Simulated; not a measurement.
# NBH, PBEsol: a self-consistent calculation at fixed positions

Program: an electronic-structure code (development build), plane waves with its own PAW datasets. The system is an isolated atom, molecule or cluster in a periodic box.

## Input

Lengths are in Å, energies in eV and positions fractional. Keys for the starting density, mixing and convergence are left out.

```yaml
crystal:
  lattice:
    - [10.692992, 0.0, 0.0]
    - [0.0, 11.035085, 0.0]
    - [0.0, 0.0, 11.718677]
  atoms:
    - { symbol: "N", position: [0.531611639, 0.421387761, 0.42919133], spin: 1.0 }
    - { symbol: B, position: [0.498798839, 0.507332825, 0.506092745] }
    - { symbol: H, position: [0.468388361, 0.578612239, 0.57080867] }
kpoints:
  mp_grid: { grid: [1, 1, 1], shift: [0.0, 0.0, 0.0] }
magnetization:
  spin_polarized: true
scf:
  occupations: { method: fermi_dirac }
hamiltonian:
  pseudopotentials: { kind: paw }
  xc: pbesol
basis:
  ecutwfc: 420
```

## Result

- Free energy: -542.5794 eV per cell, -180.8598 eV per atom (its zero depends on the PAW datasets)
- Energy extrapolated to zero smearing: -542.5285 eV per cell
- Valence electrons: 9
- k-points at the start of the run: 1
- Spin: collinear
- Total spin moment of the cell: about 1.0 μB

Electrons near each atom are the smooth valence density's integral over a sphere (radii in Å: N 1.02, B 1.15, H 0.66). The spheres may overlap, only waves up to 11 Å⁻¹ are summed, and the values aren't ionic charges. The spin moments are the program's own, from other spheres that don't overlap.

| Atom | Electrons | Spin moment, μB |
|---|---|---|
| N 1 | 4.69 | 0.33 |
| B 2 | 3.49 | 0.02 |
| H 3 | 0.79 | 0.00 |

Long-wave Fourier components of the smooth valence density, as its integral over the cell times exp(-iG·r), in electrons:

| h k l | d, Å | Re | Im |
|---|---|---|---|
| 0 0 1 | 11.719 | -8.04 | -1.73 |
| 0 1 0 | 11.035 | -7.87 | -1.89 |
| 1 0 0 | 10.693 | -8.48 | 0.82 |
| 0 1 1 | 8.034 | 5.83 | 3.08 |
| 0 1 -1 | 8.034 | 8.26 | 0.18 |
| 1 0 1 | 7.899 | 8.08 | 0.92 |
| 1 0 -1 | 7.899 | 7.09 | -2.34 |
| 1 1 0 | 7.679 | 8.00 | 1.10 |
| 1 -1 0 | 7.679 | 6.85 | -2.46 |
| 1 1 1 | 6.423 | -6.43 | -2.48 |
| 1 1 -1 | 6.423 | -7.89 | 0.59 |
| 1 -1 1 | 6.423 | -7.72 | 0.92 |
| 1 -1 -1 | 6.423 | -4.58 | 3.32 |
| 0 0 2 | 5.859 | 5.62 | 2.78 |

This state isn't known to be the ground state.
